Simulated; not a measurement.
# CeSn2Ni2, PBE: a self-consistent calculation at fixed positions

Program: an electronic-structure code (development build), plane waves with its own PAW datasets. The cell matches entry 1525303 of the Crystallography Open Database, at 0.977 times its volume per atom.

## Input

Lengths are in Å, energies in eV and positions fractional. Keys for the starting density, mixing and convergence are left out.

```yaml
crystal:
  lattice:
    - [-2.20105625, 2.20105625, 5.03126924]
    - [2.20105625, -2.20105625, 5.03126924]
    - [2.20105625, 2.20105625, -5.03126924]
  atoms:
    - { symbol: Ce, position: [0.0, 0.0, 0.0], spin: 1, spin_axis: [-0.99561, -0.09078, -0.0229] }
    - { symbol: Sn, position: [0.371, 0.371, 0.0] }
    - { symbol: Sn, position: [0.629, 0.629, 0.0] }
    - { symbol: Ni, position: [0.75, 0.25, 0.5], spin: 2, spin_axis: [-0.79194, -0.02127, 0.61023] }
    - { symbol: Ni, position: [0.25, 0.75, 0.5], spin: 2, spin_axis: [-0.04955, -0.96213, 0.26805] }
kpoints:
  mp_grid: { grid: [5, 5, 6], shift: [0.0, 0.0, 0.0] }
magnetization:
  noncollinear: true
  spin_orbit: false
scf:
  occupations: { method: fermi_dirac }
hamiltonian:
  pseudopotentials: { kind: paw }
  xc: pbe
basis:
  ecutwfc: 420
```

## Result

- Free energy: -30305.5017 eV per cell, -6061.1003 eV per atom (its zero depends on the PAW datasets)
- Energy extrapolated to zero smearing: -30305.3741 eV per cell
- Valence electrons: 76
- k-points at the start of the run: 80
- Spin: spinor wavefunctions
- Total spin moment of the cell: about (-0.7, -0.1, 0.0) μB

Electrons near each atom are the smooth valence density's integral over a sphere (radii in Å: Ce 1.40, Sn 1.40, Ni 1.38). The spheres may overlap, only waves up to 11 Å⁻¹ are summed, and the values aren't ionic charges. The spin moments are the program's own, under a smooth weight round each atom that overlaps its neighbours', so an atom can show some of a neighbour's spin and they needn't add up to the total.

| Atom | Electrons | Spin moment (x, y, z), μB |
|---|---|---|
| Ce 1 | 9.26 | -0.62, -0.07, 0.00 |
| Sn 2 | 12.61 | 0.00, 0.00, 0.00 |
| Sn 3 | 12.61 | 0.00, 0.00, 0.00 |
| Ni 4 | 17.78 | 0.01, 0.00, 0.00 |
| Ni 5 | 17.78 | 0.01, 0.00, 0.00 |

Long-wave Fourier components of the smooth valence density, as the integral over the cell of the density times exp(-iG·r), in electrons:

| h k l | d, Å | Re | Im |
|---|---|---|---|
| 1 1 -1 | 5.031 | -25.3 | 0.00 |
| 0 1 0 | 4.033 | -7.14 | 0.00 |
| 0 1 -1 | 4.033 | -7.14 | 0.00 |
| 1 0 0 | 4.033 | -7.14 | 0.00 |
| 1 0 -1 | 4.033 | -7.14 | 0.00 |
| 0 0 1 | 3.113 | -6.18 | 0.00 |
| 1 -1 0 | 3.113 | -6.18 | 0.00 |
| 1 2 -2 | 2.668 | 14.7 | 0.00 |
| 1 2 -1 | 2.668 | 14.7 | 0.00 |
| 2 1 -2 | 2.668 | 14.7 | 0.00 |
| 2 1 -1 | 2.668 | 14.7 | 0.00 |
| 0 2 -1 | 2.647 | 28.3 | 0.00 |
| 1 1 0 | 2.647 | 28.3 | 0.00 |
| 1 1 -2 | 2.647 | 28.3 | 0.00 |

This state isn't known to be the ground state. An open f shell has many self-consistent states, and a run often ends in a higher one.
